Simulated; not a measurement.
# La, HSE06: a self-consistent calculation at fixed positions

Program: an electronic-structure code (development build), plane waves with its own PAW datasets. The cell is a known structure type with other elements put in, at an estimated volume. It was generated, and needn't be a real material.

## Input

Lengths are in Å, energies in eV and positions fractional. Keys for the starting density, mixing and convergence are left out.

```yaml
crystal:
  lattice:
    - [0.0, 2.602423, 2.602423]
    - [2.602423, 0.0, 2.602423]
    - [2.602423, 2.602423, 0.0]
  atoms:
    - { symbol: La, position: [0.0, 0.0, 0.0] }
kpoints:
  mp_grid: { grid: [4, 4, 4], shift: [0, 0, 0] }
magnetization:
  spin_polarized: false
scf:
  occupations: { method: gaussian, width: 0.1897 }
hamiltonian:
  pseudopotentials: { kind: paw }
  xc: hse06
basis:
  ecutwfc: 420
```

## Result

The hybrid ran on the mesh above. Its free energy and density were then corrected to a 6×6×6 mesh, by adding the change that a PBE run showed between the two meshes.

- Free energy: -6254.4694 eV per cell, -6254.4694 eV per atom (its zero depends on the PAW datasets)
- Valence electrons: 11
- k-points at the start of the run: 8
- Spin: not polarised

Electrons near each atom are the smooth valence density's integral over a sphere (radii in Å: La 1.40). The spheres may overlap, only waves up to 11 Å⁻¹ are summed, and the values aren't ionic charges.

| Atom | Electrons |
|---|---|
| La 1 | 8.25 |

Long-wave Fourier components of the smooth valence density, as its integral over the cell times exp(-iG·r), in electrons:

| h k l | d, Å | Re | Im |
|---|---|---|---|
| 0 0 1 | 3.005 | 3.91 | 0.00 |
| 0 1 0 | 3.005 | 3.91 | 0.00 |
| 1 0 0 | 3.005 | 3.91 | 0.00 |
| 1 1 1 | 3.005 | 3.91 | 0.00 |
| 0 1 1 | 2.602 | 2.98 | 0.00 |
| 1 0 1 | 2.602 | 2.98 | 0.00 |
| 1 1 0 | 2.602 | 2.98 | 0.00 |
| 1 2 1 | 1.840 | 0.99 | 0.00 |
| 2 1 1 | 1.840 | 0.99 | 0.00 |
| 0 1 -1 | 1.840 | 0.99 | 0.00 |
| 1 0 -1 | 1.840 | 0.99 | 0.00 |
| 1 1 2 | 1.840 | 0.99 | 0.00 |
| 1 -1 0 | 1.840 | 0.99 | 0.00 |
| 0 1 2 | 1.569 | 0.23 | 0.00 |

This state isn't known to be the ground state.
